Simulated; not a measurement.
# HoBAu3, a composed functional: a self-consistent calculation at fixed positions

Program: an electronic-structure code (development build), plane waves with its own PAW datasets. The cell is a known structure type with other elements put in, at an estimated volume. It was generated, and needn't be a real material.

## Input

Lengths are in Å, energies in eV and positions fractional. Keys for the starting density, mixing and convergence are left out.

```yaml
crystal:
  lattice:
    - [4.407989, 0.0, 0.0]
    - [0.0, 4.407989, 0.0]
    - [0.0, 0.0, 4.407989]
  atoms:
    - { symbol: Ho, position: [0.0, 0.0, 0.0] }
    - { symbol: B, position: [0.5, 0.5, 0.5] }
    - { symbol: Au, position: [0.0, 0.5, 0.5] }
    - { symbol: Au, position: [0.5, 0.0, 0.5] }
    - { symbol: Au, position: [0.5, 0.5, 0.0] }
kpoints:
  mp_grid: { grid: [4, 4, 4], shift: [0.0, 0.0, 0.0] }
magnetization:
  spin_polarized: false
scf:
  occupations: { method: fermi_dirac }
  lower_state_search: "off"
hamiltonian:
  pseudopotentials: { kind: paw }
  xc: { exchange: rpw86, correlation: pbe }
basis:
  ecutwfc: 420
```

## Result

- Free energy: -51229.7480 eV per cell, -10245.9496 eV per atom (its zero depends on the PAW datasets)
- Energy extrapolated to zero smearing: -51229.3790 eV per cell
- Valence electrons: 81
- k-points at the start of the run: 10
- Spin: not polarised

Electrons near each atom are the smooth valence density's integral over a sphere (radii in Å: Ho 1.40, B 1.15, Au 1.40). The spheres may overlap, only waves up to 11 Å⁻¹ are summed, and the values aren't ionic charges.

| Atom | Electrons |
|---|---|
| Ho 1 | 18.99 |
| B 2 | 3.15 |
| Au 3 | 18.05 |
| Au 4 | 18.05 |
| Au 5 | 18.05 |

Long-wave Fourier components of the smooth valence density, as its integral over the cell times exp(-iG·r), in electrons:

| h k l | d, Å | Re | Im |
|---|---|---|---|
| 0 0 1 | 4.408 | -0.45 | 0.00 |
| 0 1 0 | 4.408 | -0.45 | 0.00 |
| 1 0 0 | 4.408 | -0.45 | 0.00 |
| 0 1 1 | 3.117 | 3.29 | 0.00 |
| 0 1 -1 | 3.117 | 3.29 | 0.00 |
| 1 0 1 | 3.117 | 3.29 | 0.00 |
| 1 0 -1 | 3.117 | 3.29 | 0.00 |
| 1 1 0 | 3.117 | 3.29 | 0.00 |
| 1 -1 0 | 3.117 | 3.29 | 0.00 |
| 1 1 1 | 2.545 | 40.7 | 0.00 |
| 1 1 -1 | 2.545 | 40.7 | 0.00 |
| 1 -1 1 | 2.545 | 40.7 | 0.00 |
| 1 -1 -1 | 2.545 | 40.7 | 0.00 |
| 0 0 2 | 2.204 | 35.7 | 0.00 |

This state isn't known to be the ground state.
